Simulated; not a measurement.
# Ni2Sb2S2, a composed functional +U: a self-consistent calculation at fixed positions

Program: an electronic-structure code (development build), plane waves with its own PAW datasets. The cell is a known structure type with other elements put in, at an estimated volume. It was generated, and needn't be a real material.

## Input

Lengths are in Å, energies in eV and positions fractional. Keys for the starting density, mixing and convergence are left out.

```yaml
crystal:
  lattice:
    - [4.820502, 0.0, 0.0]
    - [0.0, 5.788954, 0.0]
    - [0.0, 0.0, 3.56913]
  atoms:
    - { symbol: Ni, position: [0.2806, 0.0, 0.0] }
    - { symbol: Ni, position: [0.7194, 0.5, 0.5] }
    - { symbol: Sb, position: [0.0412, 0.374, 0.0] }
    - { symbol: Sb, position: [0.9588, 0.874, 0.5] }
    - { symbol: S, position: [0.454, 0.6337, 0.0] }
    - { symbol: S, position: [0.546, 0.1337, 0.5] }
kpoints:
  mp_grid: { grid: [4, 3, 5], shift: [0.5, 0.0, 0.0] }
magnetization:
  spin_polarized: false
scf:
  occupations: { method: gaussian, width: 0.0636 }
  lower_state_search: "off"
hamiltonian:
  pseudopotentials: { kind: paw }
  xc: { exchange: pbe, correlation: pbe }
  hubbard:
    projectors: all-electron-ortho-atomic
    sites: [{ species: Ni, l: d, u_eff: 5.66 }]
basis:
  ecutwfc: 420
```

## Result

- Free energy: -26448.9559 eV per cell, -4408.1593 eV per atom (its zero depends on the PAW datasets)
- Energy extrapolated to zero smearing: -26448.9529 eV per cell
- Valence electrons: 78
- k-points at the start of the run: 12
- Spin: not polarised

Electrons near each atom are the smooth valence density's integral over a sphere (radii in Å: Ni 1.38, Sb 1.40, S 1.32). The spheres may overlap, only waves up to 11 Å⁻¹ are summed, and the values aren't ionic charges.

| Atom | Electrons |
|---|---|
| Ni 1 | 18.22 |
| Ni 2 | 18.22 |
| Sb 3 | 13.23 |
| Sb 4 | 13.23 |
| S 5 | 5.45 |
| S 6 | 5.45 |

Eigenvalues of the Hubbard occupation matrices (for one spin):

- Ni 1 3d: 0.80 0.82 0.96 0.96 0.97
- Ni 2 3d: 0.80 0.82 0.96 0.96 0.97

Long-wave Fourier components of the smooth valence density, as the integral over the cell of the density times exp(-iG·r), in electrons:

| h k l | d, Å | Re | Im |
|---|---|---|---|
| 1 0 0 | 4.821 | 8.40 | 0.00 |
| 1 1 0 | 3.704 | -2.27 | -24.4 |
| 1 -1 0 | 3.704 | 2.27 | -24.4 |
| 0 1 1 | 3.038 | 11.5 | -8.79 |
| 0 1 -1 | 3.038 | 11.5 | -8.79 |
| 0 2 0 | 2.894 | 26.2 | 12.3 |
| 1 0 1 | 2.869 | 0.00 | -32.1 |
| 1 0 -1 | 2.869 | 0.00 | -32.1 |
| 1 1 1 | 2.570 | -12.8 | -13.3 |
| 1 1 -1 | 2.570 | -12.8 | -13.3 |
| 1 -1 1 | 2.570 | -12.8 | 13.3 |
| 1 -1 -1 | 2.570 | -12.8 | 13.3 |
| 1 2 0 | 2.482 | -4.45 | 17.7 |
| 1 -2 0 | 2.482 | -4.45 | -17.7 |

This state isn't known to be the ground state. Spin polarisation was switched off, and a magnetic state may lie much lower.
